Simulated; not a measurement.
# O8Ag6, a composed functional: a self-consistent calculation at fixed positions

Program: an electronic-structure code (development build), plane waves with its own PAW datasets. The cell is a slab in vacuum. It was generated, and needn't be a real material.

## Input

Lengths are in Å, energies in eV and positions fractional. Keys for the starting density, mixing and convergence are left out.

```yaml
crystal:
  lattice:
    - [3.603514, 0.0, 0.0]
    - [-1.354566, -5.607806, 0.0]
    - [0.0, 0.0, 24.82168317]
  atoms:
    - { symbol: O, position: [0.904336, 0.259508, 0.65755747] }
    - { symbol: O, position: [0.060027, 0.359835, 0.48225008] }
    - { symbol: O, position: [0.033642, 0.854494, 0.53086031] }
    - { symbol: O, position: [0.9682, 0.663531, 0.34244253] }
    - { symbol: Ag, position: [0.738853, 0.989556, 0.35336189] }
    - { symbol: Ag, position: [0.331401, 0.60279, 0.53815049] }
    - { symbol: Ag, position: [0.285358, 0.064957, 0.46427055] }
    - { symbol: Ag, position: [0.713764, 0.528004, 0.64243591] }
    - { symbol: O, position: [0.537238, 0.267758, 0.38818842] }
    - { symbol: O, position: [0.454692, 0.292662, 0.57546333] }
    - { symbol: O, position: [0.519882, 0.780229, 0.42297358] }
    - { symbol: O, position: [0.445393, 0.78545, 0.61200497] }
    - { symbol: Ag, position: [0.953831, 0.054237, 0.59578591] }
    - { symbol: Ag, position: [0.96333, 0.482726, 0.41166186] }
kpoints:
  mp_grid: { grid: [5, 3, 1], shift: [0.5, 0.0, 0.0] }
magnetization:
  spin_polarized: false
scf:
  occupations: { method: fermi_dirac }
  lower_state_search: "off"
hamiltonian:
  pseudopotentials: { kind: paw }
  xc:
    exchange: { pbe: { weight: 1.0, kappa: 1.279, mu: 0.1265 } }
    correlation: pbe
efield:
  axis: 3
  dipole_correction: true
  amplitude: -0.135
basis:
  ecutwfc: 420
```

## Result

- Free energy: -49566.2361 eV per cell, -3540.4454 eV per atom (its zero depends on the PAW datasets)
- Energy extrapolated to zero smearing: -49566.0669 eV per cell
- Valence electrons: 162
- k-points at the start of the run: 8
- Spin: not polarised

Electrons near each atom are the smooth valence density's integral over a sphere (radii in Å: O 0.95, Ag 1.40). The spheres may overlap, only waves up to 11 Å⁻¹ are summed, and the values aren't ionic charges.

| Atom | Electrons |
|---|---|
| O 1 | 5.56 |
| O 2 | 5.58 |
| O 3 | 5.55 |
| O 4 | 5.39 |
| Ag 5 | 17.94 |
| Ag 6 | 18.26 |
| Ag 7 | 18.00 |
| Ag 8 | 18.26 |
| O 9 | 5.58 |
| O 10 | 5.47 |
| O 11 | 5.40 |
| O 12 | 5.50 |
| Ag 13 | 18.31 |
| Ag 14 | 18.61 |

Long-wave Fourier components of the smooth valence density, as its integral over the cell times exp(-iG·r), in electrons:

| h k l | d, Å | Re | Im |
|---|---|---|---|
| 0 0 1 | 24.822 | -130 | 1.17 |
| 0 0 2 | 12.411 | 54.1 | -2.30 |
| 0 0 3 | 8.274 | 16.6 | 2.72 |
| 0 0 4 | 6.205 | -45.5 | -1.59 |
| 0 1 0 | 5.608 | -1.84 | -0.63 |
| 0 1 1 | 5.470 | 3.51 | -10.7 |
| 0 1 -1 | 5.470 | -1.14 | 12.2 |
| 0 1 2 | 5.110 | 0.85 | 10.1 |
| 0 1 -2 | 5.110 | -0.37 | -11.4 |
| 0 0 5 | 4.964 | 31.2 | -0.99 |
| 0 1 3 | 4.642 | -9.65 | 1.81 |
| 0 1 -3 | 4.642 | 6.90 | -2.74 |
| 0 1 4 | 4.161 | 16.5 | -12.2 |
| 0 1 -4 | 4.161 | -13.3 | 17.4 |

This state isn't known to be the ground state.
